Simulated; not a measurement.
# As4Cu2Ho2, revPBE: a self-consistent calculation at fixed positions

Program: an electronic-structure code (development build), plane waves with its own PAW datasets. The cell is strained, with displaced atoms. It was generated, and needn't be a real material.

## Input

Lengths are in Å, energies in eV and positions fractional. Keys for the starting density, mixing and convergence are left out.

```yaml
crystal:
  lattice:
    - [3.889063, -0.037334, -0.000924]
    - [-0.037334, 3.950804, 0.010441]
    - [-0.002344, 0.026486, 9.853831]
  atoms:
    - { symbol: As, position: [0.745717, 0.247052, 0.003956] }
    - { symbol: As, position: [0.190116, 0.779829, 0.001064] }
    - { symbol: As, position: [0.245432, 0.253855, 0.668] }
    - { symbol: As, position: [0.713588, 0.746871, 0.33242] }
    - { symbol: Cu, position: [0.722489, 0.26782, 0.501008] }
    - { symbol: Cu, position: [0.193014, 0.7959, 0.512227] }
    - { symbol: Ho, position: [0.2263, 0.229897, 0.250176] }
    - { symbol: Ho, position: [0.710823, 0.726862, 0.761482] }
kpoints:
  mp_grid: { grid: [5, 5, 2], shift: [0.0, 0.5, 0.0] }
magnetization:
  spin_polarized: false
scf:
  occupations: { method: fermi_dirac, width: 0.0913 }
  lower_state_search: "off"
hamiltonian:
  pseudopotentials: { kind: paw }
  xc: revpbe
basis:
  ecutwfc: 420
```

## Result

- Free energy: -55354.7042 eV per cell, -6919.3380 eV per atom (its zero depends on the PAW datasets)
- Energy extrapolated to zero smearing: -55354.1203 eV per cell
- Valence electrons: 140
- k-points at the start of the run: 26
- Spin: not polarised

Electrons near each atom are the smooth valence density's integral over a sphere (radii in Å: As 1.40, Cu 1.40, Ho 1.40). The spheres may overlap, only waves up to 11 Å⁻¹ are summed, and the values aren't ionic charges.

| Atom | Electrons |
|---|---|
| As 1 | 14.02 |
| As 2 | 14.01 |
| As 3 | 14.30 |
| As 4 | 14.25 |
| Cu 5 | 18.62 |
| Cu 6 | 18.63 |
| Ho 7 | 19.00 |
| Ho 8 | 19.02 |

Long-wave Fourier components of the smooth valence density, as its integral over the cell times exp(-iG·r), in electrons:

| h k l | d, Å | Re | Im |
|---|---|---|---|
| 0 0 1 | 9.854 | -20.9 | 1.04 |
| 0 0 2 | 4.927 | 11.5 | -1.05 |
| 0 1 0 | 3.950 | 4.38 | -0.81 |
| 1 0 0 | 3.889 | 2.99 | 0.99 |
| 0 1 1 | 3.673 | -12.2 | -2.42 |
| 0 1 -1 | 3.660 | 11.5 | 5.39 |
| 1 0 -1 | 3.618 | 11.0 | 4.24 |
| 1 0 1 | 3.617 | -7.30 | -1.90 |
| 0 0 3 | 3.285 | 9.52 | 3.01 |
| 0 1 2 | 3.090 | -12.9 | -1.52 |
| 0 1 -2 | 3.074 | 22.9 | 0.27 |
| 1 0 -2 | 3.053 | 29.0 | 5.65 |
| 1 0 2 | 3.052 | -12.3 | -1.34 |
| 1 -1 0 | 2.798 | 2.21 | -13.6 |

This state isn't known to be the ground state.
